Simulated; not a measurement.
# K4Pt2S4, r2SCAN: a self-consistent calculation at fixed positions

Program: an electronic-structure code (development build), plane waves with its own PAW datasets. The cell is strained, with displaced atoms. It was generated, and needn't be a real material. It carries a charge of -1 e.

## Input

Lengths are in Å, energies in eV and positions fractional. Keys for the starting density, mixing and convergence are left out.

```yaml
crystal:
  lattice:
    - [0.186887, -0.014089, 7.623581]
    - [4.636721, -3.733988, 2.034787]
    - [4.484272, 3.655897, -1.790897]
  atoms:
    - { symbol: K, position: [0.248908, 0.705436, 0.708212] }
    - { symbol: K, position: [0.767436, 0.67886, 0.694994] }
    - { symbol: K, position: [0.229576, 0.320079, 0.311374] }
    - { symbol: K, position: [0.749943, 0.318242, 0.315772] }
    - { symbol: Pt, position: [0.009714, 0.009044, 0.038594] }
    - { symbol: Pt, position: [0.512037, 0.02293, 0.993309] }
    - { symbol: S, position: [0.337671, 0.826929, 0.186539] }
    - { symbol: S, position: [0.868809, 0.77231, 0.20599] }
    - { symbol: S, position: [0.152364, 0.223449, 0.778326] }
    - { symbol: S, position: [0.621461, 0.257708, 0.772279] }
kpoints:
  mp_grid: { grid: [3, 3, 3], shift: [0.0, 0.0, 0.0] }
magnetization:
  spin_polarized: false
scf:
  occupations: { method: fermi_dirac }
  lower_state_search: "off"
hamiltonian:
  pseudopotentials: { kind: paw }
  xc: r2scan
total_charge: -1
basis:
  ecutwfc: 500
```

## Result

- Free energy: -34868.9449 eV per cell, -3486.8945 eV per atom (its zero depends on the PAW datasets)
- Energy extrapolated to zero smearing: -34868.8970 eV per cell
- Valence electrons: 97
- k-points at the start of the run: 14
- Spin: not polarised

Electrons near each atom are the smooth valence density's integral over a sphere (radii in Å: K 1.40, Pt 1.40, S 1.32). The spheres may overlap, only waves up to 11 Å⁻¹ are summed, and the values aren't ionic charges.

| Atom | Electrons |
|---|---|
| K 1 | 7.88 |
| K 2 | 7.86 |
| K 3 | 7.88 |
| K 4 | 7.86 |
| Pt 5 | 17.10 |
| Pt 6 | 17.00 |
| S 7 | 5.52 |
| S 8 | 5.40 |
| S 9 | 5.34 |
| S 10 | 5.36 |

Long-wave Fourier components of the smooth valence density, as the integral over the cell of the density times exp(-iG·r), in electrons:

| h k l | d, Å | Re | Im |
|---|---|---|---|
| 1 0 0 | 6.760 | 1.93 | -1.06 |
| 0 1 0 | 5.782 | 23.1 | -3.36 |
| 0 0 1 | 5.690 | 25.3 | -2.14 |
| 1 1 0 | 5.581 | -0.42 | -0.09 |
| 1 0 -1 | 5.305 | -1.21 | 4.56 |
| 0 1 1 | 4.556 | 25.6 | -4.66 |
| 1 1 -1 | 4.139 | 1.34 | 3.98 |
| 1 1 1 | 3.846 | -0.72 | -1.20 |
| 1 0 1 | 3.780 | -0.84 | -5.93 |
| 1 -1 0 | 3.740 | -0.79 | -4.69 |
| 1 -1 -1 | 3.713 | -2.14 | 1.73 |
| 0 1 -1 | 3.691 | 36.1 | 3.01 |
| 2 1 0 | 3.579 | 16.9 | -5.26 |
| 2 0 -1 | 3.451 | 21.1 | 0.08 |

This state isn't known to be the ground state.
